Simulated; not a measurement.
# LiBa2OsO6, r2SCAN: a self-consistent calculation at fixed positions

Program: an electronic-structure code (development build), plane waves with its own PAW datasets. The cell is strained, with displaced atoms. It was generated, and needn't be a real material.

## Input

Lengths are in Å, energies in eV and positions fractional. Keys for the starting density, mixing and convergence are left out.

```yaml
crystal:
  lattice:
    - [0.106875, 3.868762, 3.843575]
    - [4.161326, -0.080258, 4.030707]
    - [4.036802, 3.931371, 0.044266]
  atoms:
    - { symbol: Li, position: [0.487869, 0.517831, 0.518462] }
    - { symbol: Ba, position: [0.239166, 0.275062, 0.263723] }
    - { symbol: Ba, position: [0.703676, 0.786255, 0.752552] }
    - { symbol: Os, position: [0.013498, 0.017347, 0.982308], spin: 2.0 }
    - { symbol: O, position: [0.797052, 0.275118, 0.191784] }
    - { symbol: O, position: [0.330123, 0.765003, 0.17541] }
    - { symbol: O, position: [0.168015, 0.804646, 0.800779] }
    - { symbol: O, position: [0.7677, 0.256614, 0.749674] }
    - { symbol: O, position: [0.253297, 0.237254, 0.763199] }
    - { symbol: O, position: [0.733982, 0.778553, 0.274253] }
kpoints:
  mp_grid: { grid: [4, 4, 4], shift: [0.0, 0.0, 0.0] }
magnetization:
  spin_polarized: true
scf:
  occupations: { method: methfessel_paxton, width: 0.0132 }
hamiltonian:
  pseudopotentials: { kind: paw }
  xc: r2scan
basis:
  ecutwfc: 500
```

## Result

- Free energy: -26946.9247 eV per cell, -2694.6925 eV per atom (its zero depends on the PAW datasets)
- Energy extrapolated to zero smearing: -26946.9247 eV per cell
- Valence electrons: 75
- k-points at the start of the run: 36
- Spin: collinear
- Total spin moment of the cell: about 1.0 μB

Electrons near each atom are the smooth valence density's integral over a sphere (radii in Å: Li 1.40, Ba 1.40, Os 1.40, O 0.95). The spheres may overlap, only waves up to 11 Å⁻¹ are summed, and the values aren't ionic charges. The spin moments are the program's own, from other spheres that don't overlap.

| Atom | Electrons | Spin moment, μB |
|---|---|---|
| Li 1 | 3.39 | 0.00 |
| Ba 2 | 7.43 | 0.01 |
| Ba 3 | 7.59 | 0.01 |
| Os 4 | 16.72 | 0.26 |
| O 5 | 5.73 | 0.01 |
| O 6 | 5.75 | 0.06 |
| O 7 | 6.02 | 0.01 |
| O 8 | 5.77 | 0.10 |
| O 9 | 5.83 | 0.07 |
| O 10 | 5.69 | 0.12 |

Long-wave Fourier components of the smooth valence density, as the integral over the cell of the density times exp(-iG·r), in electrons:

| h k l | d, Å | Re | Im |
|---|---|---|---|
| 0 1 0 | 4.730 | 12.8 | -1.46 |
| 1 1 1 | 4.601 | 12.5 | -1.05 |
| 0 0 1 | 4.538 | 14.7 | 2.13 |
| 1 0 0 | 4.440 | 9.60 | -0.10 |
| 0 1 1 | 4.040 | 14.1 | 4.18 |
| 1 0 1 | 3.938 | 12.9 | 0.16 |
| 1 1 0 | 3.908 | 11.2 | -7.01 |
| 1 2 1 | 2.894 | 8.41 | -0.87 |
| 0 1 -1 | 2.826 | 7.28 | -3.05 |
| 1 -1 0 | 2.824 | 8.67 | 2.84 |
| 1 1 2 | 2.816 | 7.85 | -3.05 |
| 1 0 -1 | 2.731 | 7.13 | -5.81 |
| 2 1 1 | 2.725 | 6.94 | 3.42 |
| 0 2 1 | 2.474 | 2.68 | 1.06 |

This state isn't known to be the ground state.
